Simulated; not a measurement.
# Fe2N2, PBEsol with spin-orbit coupling: a self-consistent calculation at fixed positions

Program: an electronic-structure code (development build), plane waves with its own PAW datasets. The cell is a known structure type with other elements put in, at an estimated volume, with no exact symmetry. It was generated, and needn't be a real material.

## Input

Lengths are in Å, energies in eV and positions fractional. Keys for the starting density, mixing and convergence are left out.

```yaml
crystal:
  lattice:
    - [-2.103874, 0.001802, 2.103994]
    - [2.103007, -5.4e-05, 2.103127]
    - [-0.001856, 4.207174, 0.001748]
  atoms:
    - { symbol: Fe, position: [0.937893, 0.961092, 0.991195], spin: 3.38, spin_axis: [0.0, 0.0, 1.0] }
    - { symbol: Fe, position: [0.562569, 0.527126, 0.542518], spin: 3.38, spin_axis: [0.86603, 0.0, -0.5] }
    - { symbol: "N", position: [0.954572, 0.534683, 0.302971] }
    - { symbol: "N", position: [0.444814, 0.013112, 0.769879] }
kpoints:
  mp_grid: { grid: [6, 6, 4], shift: [0.0, 0.0, 0.0] }
magnetization:
  noncollinear: true
  spin_orbit: true
scf:
  occupations: { method: fermi_dirac }
hamiltonian:
  pseudopotentials: { kind: paw_fr }
  xc: pbesol
basis:
  ecutwfc: 420
```

## Result

The moments were held by a constraint that the input above leaves out: spin_locking {"lock_directions": true}.

- Free energy: -9654.7787 eV per cell, -2413.6947 eV per atom (its zero depends on the PAW datasets)
- Energy extrapolated to zero smearing: -9654.7300 eV per cell
- Valence electrons: 42
- k-points at the start of the run: 144
- Spin: spinor wavefunctions, with every site's spin moment under 0.01 μB

Electrons near each atom are the smooth valence density's integral over a sphere (radii in Å: Fe 1.40, N 1.02). The spheres may overlap, only waves up to 11 Å⁻¹ are summed, and the values aren't ionic charges.

| Atom | Electrons |
|---|---|
| Fe 1 | 17.14 |
| Fe 2 | 17.83 |
| N 3 | 5.30 |
| N 4 | 5.28 |

Long-wave Fourier components of the smooth valence density, as the integral over the cell of the density times exp(-iG·r), in electrons:

| h k l | d, Å | Re | Im |
|---|---|---|---|
| 0 0 1 | 4.207 | -0.36 | 4.44 |
| 1 0 0 | 2.975 | 0.10 | 8.50 |
| 0 1 0 | 2.974 | -0.12 | 5.14 |
| 1 0 1 | 2.431 | 17.2 | -7.17 |
| 0 1 -1 | 2.429 | 20.0 | -2.63 |
| 0 1 1 | 2.429 | 20.4 | 3.73 |
| 1 0 -1 | 2.428 | 16.4 | 6.63 |
| 0 0 2 | 2.104 | 12.4 | -1.52 |
| 1 1 0 | 2.104 | 10.1 | -0.25 |
| 1 -1 0 | 2.103 | 13.3 | -2.74 |
| 1 1 1 | 1.882 | 1.52 | 10.8 |
| 1 -1 1 | 1.882 | 1.01 | 5.32 |
| 1 1 -1 | 1.881 | -0.92 | 6.73 |
| 1 -1 -1 | 1.881 | 0.37 | 0.75 |
